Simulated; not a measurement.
# O8Ru2Mn4, a composed functional: a self-consistent calculation at fixed positions

Program: an electronic-structure code (development build), plane waves with its own PAW datasets. The cell is a known structure type with other elements put in, at an estimated volume. It was generated, and needn't be a real material.

## Input

Lengths are in Å, energies in eV and positions fractional. Keys for the starting density, mixing and convergence are left out.

```yaml
crystal:
  lattice:
    - [0.0, 4.334592, 4.334592]
    - [4.334592, 0.0, 4.334592]
    - [4.334592, 4.334592, 0.0]
  atoms:
    - { symbol: O, position: [0.385, 0.385, 0.385] }
    - { symbol: O, position: [0.405, 0.865, 0.865] }
    - { symbol: O, position: [0.385, 0.385, 0.845] }
    - { symbol: O, position: [0.865, 0.405, 0.865] }
    - { symbol: O, position: [0.845, 0.385, 0.385] }
    - { symbol: O, position: [0.865, 0.865, 0.865] }
    - { symbol: O, position: [0.385, 0.845, 0.385] }
    - { symbol: O, position: [0.865, 0.865, 0.405] }
    - { symbol: Ru, position: [0.0, 0.0, 0.0] }
    - { symbol: Ru, position: [0.25, 0.25, 0.25] }
    - { symbol: Mn, position: [0.625, 0.625, 0.625] }
    - { symbol: Mn, position: [0.125, 0.625, 0.625] }
    - { symbol: Mn, position: [0.625, 0.625, 0.125] }
    - { symbol: Mn, position: [0.625, 0.125, 0.625] }
kpoints:
  mp_grid: { grid: [4, 4, 4], shift: [0.0, 0.0, 0.0] }
magnetization:
  spin_polarized: false
scf:
  occupations: { method: cold, width: 0.027 }
  lower_state_search: "off"
hamiltonian:
  pseudopotentials: { kind: paw }
  xc: { exchange: r2scan, correlation: pbe }
basis:
  ecutwfc: 500
```

## Result

- Free energy: -31933.0852 eV per cell, -2280.9347 eV per atom (its zero depends on the PAW datasets)
- Energy extrapolated to zero smearing: -31933.0819 eV per cell
- Valence electrons: 140
- k-points at the start of the run: 8
- Spin: not polarised

Electrons near each atom are the smooth valence density's integral over a sphere (radii in Å: O 0.95, Ru 1.40, Mn 1.40). The spheres may overlap, only waves up to 11 Å⁻¹ are summed, and the values aren't ionic charges.

| Atom | Electrons |
|---|---|
| O 1 | 5.69 |
| O 2 | 5.69 |
| O 3 | 5.69 |
| O 4 | 5.69 |
| O 5 | 5.69 |
| O 6 | 5.69 |
| O 7 | 5.69 |
| O 8 | 5.69 |
| Ru 9 | 15.08 |
| Ru 10 | 15.08 |
| Mn 11 | 14.62 |
| Mn 12 | 14.62 |
| Mn 13 | 14.62 |
| Mn 14 | 14.62 |

Long-wave Fourier components of the smooth valence density, as its integral over the cell times exp(-iG·r), in electrons:

| h k l | d, Å | Re | Im |
|---|---|---|---|
| 0 0 1 | 5.005 | -8.06 | 8.06 |
| 0 1 0 | 5.005 | -8.06 | 8.06 |
| 1 0 0 | 5.005 | -8.06 | 8.06 |
| 1 1 1 | 5.005 | -8.06 | -8.06 |
| 1 2 1 | 3.065 | 19.9 | 0.00 |
| 2 1 1 | 3.065 | 19.9 | 0.00 |
| 0 1 -1 | 3.065 | 19.9 | 0.00 |
| 1 0 -1 | 3.065 | 19.9 | 0.00 |
| 1 1 2 | 3.065 | 19.9 | 0.00 |
| 1 -1 0 | 3.065 | 19.9 | 0.00 |
| 0 1 2 | 2.614 | 21.1 | 21.1 |
| 0 2 1 | 2.614 | 21.1 | 21.1 |
| 1 0 2 | 2.614 | 21.1 | 21.1 |
| 1 1 -1 | 2.614 | 21.1 | -21.1 |

This state isn't known to be the ground state.
